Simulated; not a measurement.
# Th2Te2O2, PBE: a self-consistent calculation at fixed positions

Program: an electronic-structure code (development build), plane waves with its own PAW datasets. The cell is strained, with displaced atoms. It was generated, and needn't be a real material.

## Input

Lengths are in Å, energies in eV and positions fractional. Keys for the starting density, mixing and convergence are left out.

```yaml
crystal:
  lattice:
    - [4.112186, -0.014184, -0.002876]
    - [-0.014184, 4.12443, 0.02064]
    - [-0.005259, 0.037742, 7.53548]
  atoms:
    - { symbol: Th, position: [0.244557, 0.248984, 0.1785] }
    - { symbol: Th, position: [0.749449, 0.755258, 0.831982] }
    - { symbol: Te, position: [0.231251, 0.247869, 0.63064] }
    - { symbol: Te, position: [0.755252, 0.758242, 0.373232] }
    - { symbol: O, position: [0.75727, 0.239203, 0.991885] }
    - { symbol: O, position: [0.260747, 0.756667, 0.987357] }
kpoints:
  mp_grid: { grid: [5, 5, 3], shift: [0.5, 0.0, 0.0] }
magnetization:
  spin_polarized: false
scf:
  occupations: { method: fermi_dirac }
  lower_state_search: "off"
hamiltonian:
  pseudopotentials: { kind: paw }
  xc: pbe
basis:
  ecutwfc: 420
```

## Result

- Free energy: -41572.6442 eV per cell, -6928.7740 eV per atom (its zero depends on the PAW datasets)
- Energy extrapolated to zero smearing: -41572.6414 eV per cell
- Valence electrons: 68
- k-points at the start of the run: 38
- Spin: not polarised

Electrons near each atom are the smooth valence density's integral over a sphere (radii in Å: Th 1.40, Te 1.40, O 0.95). The spheres may overlap, only waves up to 11 Å⁻¹ are summed, and the values aren't ionic charges.

| Atom | Electrons |
|---|---|
| Th 1 | 8.50 |
| Th 2 | 8.59 |
| Te 3 | 14.27 |
| Te 4 | 14.26 |
| O 5 | 5.71 |
| O 6 | 5.71 |

Long-wave Fourier components of the smooth valence density, as its integral over the cell times exp(-iG·r), in electrons:

| h k l | d, Å | Re | Im |
|---|---|---|---|
| 0 0 1 | 7.535 | 0.40 | 0.73 |
| 0 1 0 | 4.124 | 1.61 | 0.00 |
| 1 0 0 | 4.112 | 1.86 | 0.10 |
| 0 0 2 | 3.768 | 2.41 | 1.77 |
| 0 1 1 | 3.633 | 6.46 | 0.02 |
| 1 0 -1 | 3.612 | -7.71 | -0.36 |
| 1 0 1 | 3.608 | 5.40 | 0.62 |
| 0 1 -1 | 3.603 | -6.17 | 0.31 |
| 1 -1 0 | 2.922 | 16.7 | 1.99 |
| 1 1 0 | 2.902 | -16.5 | -0.85 |
| 0 1 2 | 2.796 | -22.9 | 1.22 |
| 1 0 -2 | 2.780 | 22.3 | 1.66 |
| 1 0 2 | 2.776 | -22.8 | -0.08 |
| 0 1 -2 | 2.768 | 23.4 | 0.26 |

This state isn't known to be the ground state.
